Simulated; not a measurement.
# CeCd2Cs2Se6, PBEsol: a self-consistent calculation at fixed positions

Program: an electronic-structure code (development build), plane waves with its own PAW datasets. The cell is a crystal's, with a point defect. It was generated, and needn't be a real material.

## Input

Lengths are in Å, energies in eV and positions fractional. Keys for the starting density, mixing and convergence are left out.

```yaml
crystal:
  lattice:
    - [4.314899, 0.055514, -0.22109]
    - [2.057779, -8.462576, -0.390369]
    - [0.575541, -0.405722, -11.175605]
  atoms:
    - { symbol: Ce, position: [0.999044, 0.022142, 0.001737] }
    - { symbol: Cd, position: [0.454613, 0.088258, 0.752108] }
    - { symbol: Cd, position: [0.536441, 0.914498, 0.254351] }
    - { symbol: Cs, position: [0.74756, 0.504667, 0.742621] }
    - { symbol: Cs, position: [0.233959, 0.479652, 0.254073] }
    - { symbol: Se, position: [0.086551, 0.872979, 0.740269] }
    - { symbol: Se, position: [0.938902, 0.129968, 0.250501] }
    - { symbol: Se, position: [0.379261, 0.249735, 0.946547] }
    - { symbol: Se, position: [0.62934, 0.755425, 0.446243] }
    - { symbol: Se, position: [0.63549, 0.742129, 0.055422] }
    - { symbol: Se, position: [0.384829, 0.260783, 0.553058] }
kpoints:
  mp_grid: { grid: [4, 2, 2], shift: [0.5, 0.5, 0.5] }
magnetization:
  spin_polarized: false
scf:
  occupations: { method: fermi_dirac }
  lower_state_search: "off"
hamiltonian:
  pseudopotentials: { kind: paw }
  xc: pbesol
basis:
  ecutwfc: 420
```

## Result

- Free energy: -66577.1150 eV per cell, -6052.4650 eV per atom (its zero depends on the PAW datasets)
- Energy extrapolated to zero smearing: -66576.9054 eV per cell
- Valence electrons: 166
- k-points at the start of the run: 8
- Spin: not polarised

Electrons near each atom are the smooth valence density's integral over a sphere (radii in Å: Ce 1.40, Cd 1.40, Cs 1.40, Se 1.40). The spheres may overlap, only waves up to 11 Å⁻¹ are summed, and the values aren't ionic charges.

| Atom | Electrons |
|---|---|
| Ce 1 | 9.20 |
| Cd 2 | 18.74 |
| Cd 3 | 18.74 |
| Cs 4 | 6.68 |
| Cs 5 | 6.68 |
| Se 6 | 14.80 |
| Se 7 | 14.88 |
| Se 8 | 15.03 |
| Se 9 | 14.78 |
| Se 10 | 14.88 |
| Se 11 | 14.76 |

Long-wave Fourier components of the smooth valence density, as its integral over the cell times exp(-iG·r), in electrons:

| h k l | d, Å | Re | Im |
|---|---|---|---|
| 0 0 1 | 11.111 | 8.96 | -0.41 |
| 0 1 0 | 8.472 | 47.1 | -2.61 |
| 0 1 1 | 6.981 | 25.2 | -2.72 |
| 0 1 -1 | 6.517 | -7.31 | -1.93 |
| 0 0 2 | 5.556 | -22.7 | -0.89 |
| 0 1 2 | 4.805 | -28.1 | 1.15 |
| 0 1 -2 | 4.501 | -30.6 | -1.68 |
| 0 2 0 | 4.236 | -21.7 | 0.06 |
| 1 0 0 | 4.195 | -37.0 | -1.02 |
| 1 1 0 | 4.135 | -36.3 | -1.75 |
| 0 2 1 | 4.055 | 8.90 | -6.59 |
| 1 0 1 | 4.038 | 28.8 | -1.64 |
| 1 1 1 | 4.033 | -15.0 | 0.34 |
| 0 2 -1 | 3.867 | 2.53 | -6.96 |

This state isn't known to be the ground state.
